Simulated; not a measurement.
# Si2Cu3O6Br2, a composed functional: a self-consistent calculation at fixed positions

Program: an electronic-structure code (development build), plane waves with its own PAW datasets. The cell is a known structure type with other elements put in, then strained and with its atoms displaced. It was generated, and needn't be a real material.

## Input

Lengths are in Å, energies in eV and positions fractional. Keys for the starting density, mixing and convergence are left out.

```yaml
crystal:
  lattice:
    - [-7.775677, -0.091064, -0.006881]
    - [-1.351626, -3.030543, 4.218358]
    - [-1.281905, 2.942161, 4.177797]
  atoms:
    - { symbol: Si, position: [0.771569, 0.659418, 0.622175] }
    - { symbol: Si, position: [0.230564, 0.340882, 0.339719] }
    - { symbol: Cu, position: [0.643973, 0.115925, 0.076814] }
    - { symbol: Cu, position: [0.34873, 0.960668, 0.918799] }
    - { symbol: O, position: [0.624103, 0.388933, 0.786581] }
    - { symbol: O, position: [0.375014, 0.216891, 0.599101] }
    - { symbol: O, position: [0.359044, 0.624634, 0.222182] }
    - { symbol: O, position: [0.630121, 0.780726, 0.386558] }
    - { symbol: Cu, position: [0.49845, 0.494772, 0.552022] }
    - { symbol: O, position: [0.3993, 0.172063, 0.129569] }
    - { symbol: O, position: [0.636749, 0.848665, 0.877252] }
    - { symbol: Br, position: [0.849372, 0.230104, 0.22865] }
    - { symbol: Br, position: [0.148265, 0.818485, 0.743328] }
kpoints:
  mp_grid: { grid: [3, 4, 4], shift: [0.0, 0.0, 0.0] }
magnetization:
  spin_polarized: false
scf:
  occupations: { method: fermi_dirac }
  lower_state_search: "off"
hamiltonian:
  pseudopotentials: { kind: paw }
  xc: { exchange: slater, correlation: lyp }
basis:
  ecutwfc: 420
```

## Result

- Free energy: -29353.1862 eV per cell, -2257.9374 eV per atom (its zero depends on the PAW datasets)
- Energy extrapolated to zero smearing: -29353.0520 eV per cell
- Valence electrons: 115
- k-points at the start of the run: 26
- Spin: not polarised

Electrons near each atom are the smooth valence density's integral over a sphere (radii in Å: Si 1.40, Cu 1.40, O 0.95, Br 1.40). The spheres may overlap, only waves up to 11 Å⁻¹ are summed, and the values aren't ionic charges.

| Atom | Electrons |
|---|---|
| Si 1 | 4.14 |
| Si 2 | 4.12 |
| Cu 3 | 19.99 |
| Cu 4 | 19.39 |
| O 5 | 5.92 |
| O 6 | 5.73 |
| O 7 | 5.57 |
| O 8 | 5.71 |
| Cu 9 | 20.05 |
| O 10 | 5.67 |
| O 11 | 5.49 |
| Br 12 | 6.03 |
| Br 13 | 5.98 |

Long-wave Fourier components of the smooth valence density, as its integral over the cell times exp(-iG·r), in electrons:

| h k l | d, Å | Re | Im |
|---|---|---|---|
| 1 0 0 | 7.420 | -55.7 | 0.07 |
| 0 1 0 | 4.898 | 12.2 | -7.97 |
| 0 0 1 | 4.835 | 12.6 | 4.86 |
| 1 1 0 | 4.497 | 8.10 | 2.52 |
| 1 0 1 | 4.378 | 6.07 | -3.42 |
| 1 1 1 | 4.236 | -2.82 | 3.90 |
| 0 1 1 | 4.199 | 30.9 | -8.15 |
| 1 0 -1 | 3.788 | -11.2 | 5.59 |
| 1 -1 0 | 3.773 | -6.60 | -8.72 |
| 2 0 0 | 3.710 | 1.10 | -0.36 |
| 2 1 1 | 3.313 | -17.0 | -2.21 |
| 2 1 0 | 3.270 | -17.8 | -0.46 |
| 1 -1 -1 | 3.261 | -60.2 | -12.6 |
| 2 0 1 | 3.196 | -18.0 | 2.90 |

This state isn't known to be the ground state.
